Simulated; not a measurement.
# Ba2Zn2F8, r2SCAN: a self-consistent calculation at fixed positions

Program: an electronic-structure code (development build), plane waves with its own PAW datasets. The cell is strained, with displaced atoms. It was generated, and needn't be a real material.

## Input

Lengths are in Å, energies in eV and positions fractional. Keys for the starting density, mixing and convergence are left out.

```yaml
crystal:
  lattice:
    - [4.272362, -0.028435, -0.021744]
    - [2.185419, -7.253755, 0.002206]
    - [0.03028, 0.010517, -5.98]
  atoms:
    - { symbol: Ba, position: [0.818766, 0.326844, 0.472005] }
    - { symbol: Ba, position: [0.146847, 0.708531, 0.942021] }
    - { symbol: Zn, position: [0.412977, 0.181281, 0.013327] }
    - { symbol: Zn, position: [0.58834, 0.811377, 0.493506] }
    - { symbol: F, position: [0.303064, 0.38447, 0.175831] }
    - { symbol: F, position: [0.630266, 0.632702, 0.68991] }
    - { symbol: F, position: [0.324698, 0.36518, 0.757301] }
    - { symbol: F, position: [0.655998, 0.655153, 0.232884] }
    - { symbol: F, position: [0.436377, 0.057772, 0.345322] }
    - { symbol: F, position: [0.530075, 0.932271, 0.85961] }
    - { symbol: F, position: [0.967029, 0.133136, 0.04033] }
    - { symbol: F, position: [0.054286, 0.844554, 0.51393] }
kpoints:
  mp_grid: { grid: [5, 3, 3], shift: [0.5, 0.5, 0.0] }
magnetization:
  spin_polarized: false
scf:
  occupations: { method: cold, width: 0.0642 }
  lower_state_search: "off"
hamiltonian:
  pseudopotentials: { kind: paw }
  xc: r2scan
basis:
  ecutwfc: 500
```

## Result

- Free energy: -25074.7464 eV per cell, -2089.5622 eV per atom (its zero depends on the PAW datasets)
- Energy extrapolated to zero smearing: -25074.7464 eV per cell
- Valence electrons: 100
- k-points at the start of the run: 23
- Spin: not polarised

Electrons near each atom are the smooth valence density's integral over a sphere (radii in Å: Ba 1.40, Zn 1.40, F 0.96). The spheres may overlap, only waves up to 11 Å⁻¹ are summed, and the values aren't ionic charges.

| Atom | Electrons |
|---|---|
| Ba 1 | 7.30 |
| Ba 2 | 7.32 |
| Zn 3 | 11.85 |
| Zn 4 | 11.96 |
| F 5 | 6.81 |
| F 6 | 6.84 |
| F 7 | 6.75 |
| F 8 | 6.75 |
| F 9 | 6.73 |
| F 10 | 6.74 |
| F 11 | 6.72 |
| F 12 | 6.73 |

Long-wave Fourier components of the smooth valence density, as its integral over the cell times exp(-iG·r), in electrons:

| h k l | d, Å | Re | Im |
|---|---|---|---|
| 0 1 0 | 7.239 | 6.04 | 2.91 |
| 0 0 1 | 5.980 | 1.54 | -1.24 |
| 0 1 -1 | 4.619 | 8.56 | -15.7 |
| 0 1 1 | 4.602 | -5.66 | -20.0 |
| 1 1 0 | 4.112 | -18.9 | -2.38 |
| 1 0 0 | 4.082 | -23.3 | -3.18 |
| 0 2 0 | 3.619 | -16.3 | 1.42 |
| 1 1 1 | 3.402 | -4.37 | 15.9 |
| 1 0 1 | 3.389 | 0.80 | -15.6 |
| 1 1 -1 | 3.375 | 0.60 | 10.5 |
| 1 0 -1 | 3.355 | -0.33 | -13.9 |
| 1 2 0 | 3.220 | 7.20 | -0.41 |
| 1 -1 0 | 3.178 | 12.6 | 1.33 |
| 0 2 -1 | 3.102 | 9.44 | -18.2 |

This state isn't known to be the ground state.
